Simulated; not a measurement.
# La2Bi2, LDA: a self-consistent calculation at fixed positions

Program: an electronic-structure code (development build), plane waves with its own PAW datasets. The cell is a crystal's, with a point defect. It was generated, and needn't be a real material.

## Input

Lengths are in Å, energies in eV and positions fractional. Keys for the starting density, mixing and convergence are left out.

```yaml
crystal:
  lattice:
    - [4.098303, -0.006035, -4.137758]
    - [-0.009834, 4.048743, -0.0038]
    - [4.050389, -0.013634, 4.089843]
  atoms:
    - { symbol: La, position: [0.991571, 0.995664, 0.993664] }
    - { symbol: Bi, position: [0.501518, 0.036971, 0.496172] }
    - { symbol: La, position: [0.997748, 0.507569, 0.505157] }
    - { symbol: Bi, position: [0.487879, 0.515379, 0.988481] }
kpoints:
  mp_grid: { grid: [3, 5, 3], shift: [0.0, 0.0, 0.5] }
magnetization:
  spin_polarized: false
scf:
  occupations: { method: gaussian, width: 0.0337 }
  lower_state_search: "off"
hamiltonian:
  pseudopotentials: { kind: paw }
  xc: lda
basis:
  ecutwfc: 420
```

## Result

- Free energy: -36325.8968 eV per cell, -9081.4742 eV per atom (its zero depends on the PAW datasets)
- Energy extrapolated to zero smearing: -36325.8965 eV per cell
- Valence electrons: 52
- k-points at the start of the run: 23
- Spin: not polarised

Electrons near each atom are the smooth valence density's integral over a sphere (radii in Å: La 1.40, Bi 1.40). The spheres may overlap, only waves up to 11 Å⁻¹ are summed, and the values aren't ionic charges.

| Atom | Electrons |
|---|---|
| La 1 | 8.25 |
| Bi 2 | 12.84 |
| La 3 | 8.25 |
| Bi 4 | 12.84 |

Long-wave Fourier components of the smooth valence density, as its integral over the cell times exp(-iG·r), in electrons:

| h k l | d, Å | Re | Im |
|---|---|---|---|
| 1 0 0 | 5.824 | -8.59 | -0.28 |
| 0 0 1 | 5.756 | -0.03 | 1.19 |
| 1 0 -1 | 4.114 | 0.00 | -0.61 |
| 1 0 1 | 4.074 | 0.09 | -0.70 |
| 0 1 0 | 4.049 | -0.22 | -0.93 |
| 1 -1 0 | 3.328 | 0.09 | -0.59 |
| 1 1 0 | 3.321 | 0.24 | 2.45 |
| 0 1 -1 | 3.319 | -7.85 | 3.58 |
| 0 1 1 | 3.304 | -8.10 | 1.97 |
| 2 0 0 | 2.912 | 22.8 | 1.53 |
| 1 1 -1 | 2.888 | 22.2 | -2.54 |
| 1 -1 -1 | 2.883 | 22.2 | 2.54 |
| 1 -1 1 | 2.879 | 21.9 | 4.01 |
| 0 0 2 | 2.878 | 22.3 | 1.51 |

This state isn't known to be the ground state.
